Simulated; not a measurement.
# Pr8Bi2, PBE: a self-consistent calculation at fixed positions

Program: an electronic-structure code (development build), plane waves with its own PAW datasets. The cell is a known structure type with other elements put in, at an estimated volume. It was generated, and needn't be a real material.

## Input

Lengths are in Å, energies in eV and positions fractional. Keys for the starting density, mixing and convergence are left out.

```yaml
crystal:
  lattice:
    - [-4.79670874, 4.79670874, 4.40889855]
    - [4.79670874, -4.79670874, 4.40889855]
    - [4.79670874, 4.79670874, -4.40889855]
  atoms:
    - { symbol: Pr, position: [0.2351, 0.9308, 0.3043], spin: 2.0 }
    - { symbol: Pr, position: [0.6808, 0.8765, 0.1957], spin: -2.0 }
    - { symbol: Pr, position: [0.6265, 0.9308, 0.6957], spin: 2.0 }
    - { symbol: Pr, position: [0.6808, 0.4851, 0.8043], spin: -2.0 }
    - { symbol: Pr, position: [0.5149, 0.3192, 0.1957], spin: 2.0 }
    - { symbol: Pr, position: [0.0692, 0.7649, 0.6957], spin: -2.0 }
    - { symbol: Pr, position: [0.1235, 0.3192, 0.8043], spin: 2.0 }
    - { symbol: Pr, position: [0.0692, 0.3735, 0.3043], spin: -2.0 }
    - { symbol: Bi, position: [0.0, 0.0, 0.0] }
    - { symbol: Bi, position: [0.75, 0.25, 0.5] }
kpoints:
  mp_grid: { grid: [3, 3, 3], shift: [0.0, 0.0, 0.0] }
magnetization:
  spin_polarized: true
scf:
  occupations: { method: methfessel_paxton, width: 0.0159 }
hamiltonian:
  pseudopotentials: { kind: paw }
  xc: pbe
basis:
  ecutwfc: 420
```

## Result

- Free energy: -80267.9437 eV per cell, -8026.7944 eV per atom (its zero depends on the PAW datasets)
- Energy extrapolated to zero smearing: -80267.9438 eV per cell
- Valence electrons: 134
- k-points at the start of the run: 14 (the crystal's symmetry wasn't imposed)
- Spin: collinear
- Total spin moment of the cell: about 0.1 μB

Electrons near each atom are the smooth valence density's integral over a sphere (radii in Å: Pr 1.40, Bi 1.40). The spheres may overlap, only waves up to 11 Å⁻¹ are summed, and the values aren't ionic charges. The spin moments are the program's own, from other spheres that don't overlap.

| Atom | Electrons | Spin moment, μB |
|---|---|---|
| Pr 1 | 10.45 | 2.36 |
| Pr 2 | 10.45 | -2.36 |
| Pr 3 | 10.45 | 2.36 |
| Pr 4 | 10.45 | -2.35 |
| Pr 5 | 10.45 | 2.40 |
| Pr 6 | 10.45 | -2.38 |
| Pr 7 | 10.45 | 2.40 |
| Pr 8 | 10.45 | -2.39 |
| Bi 9 | 13.22 | 0.00 |
| Bi 10 | 13.21 | 0.00 |

Long-wave Fourier components of the smooth valence density, as its integral over the cell times exp(-iG·r), in electrons:

| h k l | d, Å | Re | Im |
|---|---|---|---|
| 0 1 -1 | 6.492 | 13.8 | 13.8 |
| 0 1 0 | 6.492 | 13.8 | -13.8 |
| 1 0 0 | 6.492 | 13.8 | 13.8 |
| 1 0 -1 | 6.492 | 13.8 | -13.8 |
| 1 -1 1 | 4.797 | 30.8 | 0.00 |
| 1 -1 -1 | 4.797 | 30.8 | 0.00 |
| 0 1 1 | 3.858 | -2.41 | -2.42 |
| 0 1 -2 | 3.858 | -2.44 | 2.42 |
| 1 0 1 | 3.858 | -2.44 | 2.42 |
| 1 0 -2 | 3.858 | -2.41 | -2.43 |
| 1 -2 0 | 3.858 | -2.41 | 2.42 |
| 1 -2 1 | 3.858 | -2.42 | -2.41 |
| 2 -1 0 | 3.858 | -2.43 | 2.42 |
| 2 -1 -1 | 3.858 | -2.42 | -2.43 |

A later search on this cell and these settings reached a state 72 meV per atom lower, so the state above isn't the ground state. An open f shell has many self-consistent states, and a run often ends in a higher one.
